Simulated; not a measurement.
# O8Ta2Ga2, r2SCAN: a self-consistent calculation at fixed positions

Program: an electronic-structure code (development build), plane waves with its own PAW datasets. The cell is a known structure type with other elements put in, at an estimated volume. It was generated, and needn't be a real material.

## Input

Lengths are in Å, energies in eV and positions fractional. Keys for the starting density, mixing and convergence are left out.

```yaml
crystal:
  lattice:
    - [-3.292154, 3.292154, 2.90693]
    - [3.292154, -3.292154, 2.90693]
    - [3.292154, 3.292154, -2.90693]
  atoms:
    - { symbol: O, position: [0.49, 0.32, 0.17] }
    - { symbol: O, position: [0.07, 0.4, 0.33] }
    - { symbol: O, position: [0.15, 0.32, 0.83] }
    - { symbol: O, position: [0.07, 0.74, 0.67] }
    - { symbol: O, position: [0.26, 0.93, 0.33] }
    - { symbol: O, position: [0.68, 0.51, 0.83] }
    - { symbol: O, position: [0.6, 0.93, 0.67] }
    - { symbol: O, position: [0.68, 0.85, 0.17] }
    - { symbol: Ta, position: [0.0, 0.0, 0.0] }
    - { symbol: Ta, position: [0.75, 0.25, 0.5] }
    - { symbol: Ga, position: [0.5, 0.5, 0.0] }
    - { symbol: Ga, position: [0.25, 0.75, 0.5] }
kpoints:
  mp_grid: { grid: [4, 4, 4], shift: [0.0, 0.0, 0.0] }
magnetization:
  spin_polarized: false
scf:
  occupations: { method: fermi_dirac }
  lower_state_search: "off"
hamiltonian:
  pseudopotentials: { kind: paw }
  xc: r2scan
basis:
  ecutwfc: 500
```

## Result

- Free energy: -32013.2178 eV per cell, -2667.7682 eV per atom (its zero depends on the PAW datasets)
- Energy extrapolated to zero smearing: -32013.2178 eV per cell
- Valence electrons: 100
- k-points at the start of the run: 13
- Spin: not polarised

Electrons near each atom are the smooth valence density's integral over a sphere (radii in Å: O 0.95, Ta 1.40, Ga 1.40). The spheres may overlap, only waves up to 11 Å⁻¹ are summed, and the values aren't ionic charges.

| Atom | Electrons |
|---|---|
| O 1 | 6.03 |
| O 2 | 6.03 |
| O 3 | 6.03 |
| O 4 | 6.03 |
| O 5 | 6.03 |
| O 6 | 6.03 |
| O 7 | 6.03 |
| O 8 | 6.03 |
| Ta 9 | 10.93 |
| Ta 10 | 10.93 |
| Ga 11 | 18.13 |
| Ga 12 | 18.13 |

Long-wave Fourier components of the smooth valence density, as its integral over the cell times exp(-iG·r), in electrons:

| h k l | d, Å | Re | Im |
|---|---|---|---|
| 1 0 -1 | 4.358 | -3.49 | 3.49 |
| 0 1 0 | 4.358 | -3.49 | 3.49 |
| 0 1 -1 | 4.358 | -3.49 | -3.49 |
| 1 0 0 | 4.358 | -3.49 | -3.49 |
| 1 -1 -1 | 3.292 | 41.5 | 0.00 |
| 1 -1 1 | 3.292 | 41.5 | 0.00 |
| 2 -1 0 | 2.627 | -10.4 | 10.4 |
| 2 -1 -1 | 2.627 | -10.4 | -10.4 |
| 0 1 1 | 2.627 | -10.4 | -10.4 |
| 0 1 -2 | 2.627 | -10.4 | 10.4 |
| 1 0 1 | 2.627 | -10.4 | 10.4 |
| 1 0 -2 | 2.627 | -10.4 | -10.4 |
| 1 -2 0 | 2.627 | -10.4 | 10.4 |
| 1 -2 1 | 2.627 | -10.4 | -10.4 |

This state isn't known to be the ground state.
